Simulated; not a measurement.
# Zn2Te2, PBE: a self-consistent calculation at fixed positions

Program: an electronic-structure code (development build), plane waves with its own PAW datasets. The cell is strained, with displaced atoms. It was generated, and needn't be a real material.

## Input

Lengths are in Å, energies in eV and positions fractional. Keys for the starting density, mixing and convergence are left out.

```yaml
crystal:
  lattice:
    - [4.126052, 0.02799, 0.007476]
    - [-2.038786, 3.757124, 0.008622]
    - [0.012239, 0.023365, 7.058729]
  atoms:
    - { symbol: Zn, position: [0.328973, 0.69139, 0.997964] }
    - { symbol: Zn, position: [0.693429, 0.355749, 0.49315] }
    - { symbol: Te, position: [0.322727, 0.662085, 0.38671] }
    - { symbol: Te, position: [0.689239, 0.32537, 0.89545] }
kpoints:
  mp_grid: { grid: [5, 5, 3], shift: [0.5, 0.5, 0.5] }
magnetization:
  spin_polarized: false
scf:
  occupations: { method: fermi_dirac }
  lower_state_search: "off"
hamiltonian:
  pseudopotentials: { kind: paw }
  xc: pbe
basis:
  ecutwfc: 420
```

## Result

- Free energy: -20599.3570 eV per cell, -5149.8392 eV per atom (its zero depends on the PAW datasets)
- Energy extrapolated to zero smearing: -20599.3570 eV per cell
- Valence electrons: 56
- k-points at the start of the run: 38
- Spin: not polarised

Electrons near each atom are the smooth valence density's integral over a sphere (radii in Å: Zn 1.40, Te 1.40). The spheres may overlap, only waves up to 11 Å⁻¹ are summed, and the values aren't ionic charges.

| Atom | Electrons |
|---|---|
| Zn 1 | 11.39 |
| Zn 2 | 11.37 |
| Te 3 | 14.28 |
| Te 4 | 14.26 |

Long-wave Fourier components of the smooth valence density, as the integral over the cell of the density times exp(-iG·r), in electrons:

| h k l | d, Å | Re | Im |
|---|---|---|---|
| 0 0 1 | 7.059 | 0.51 | -0.94 |
| 0 1 0 | 3.771 | -20.2 | 0.92 |
| 1 0 0 | 3.640 | -16.5 | 0.87 |
| 1 -1 0 | 3.600 | -23.7 | 0.17 |
| 0 0 2 | 3.529 | 22.5 | 21.9 |
| 0 1 1 | 3.335 | 13.5 | 2.26 |
| 0 1 -1 | 3.317 | -8.21 | 0.57 |
| 1 0 1 | 3.243 | -11.9 | -1.01 |
| 1 0 -1 | 3.227 | 10.3 | -2.40 |
| 1 -1 -1 | 3.207 | -11.9 | 2.12 |
| 1 -1 1 | 3.207 | 7.42 | 1.33 |
| 0 1 2 | 2.585 | -8.59 | -8.00 |
| 0 1 -2 | 2.568 | -9.52 | 8.61 |
| 1 0 2 | 2.542 | -8.04 | -5.45 |

This state isn't known to be the ground state.
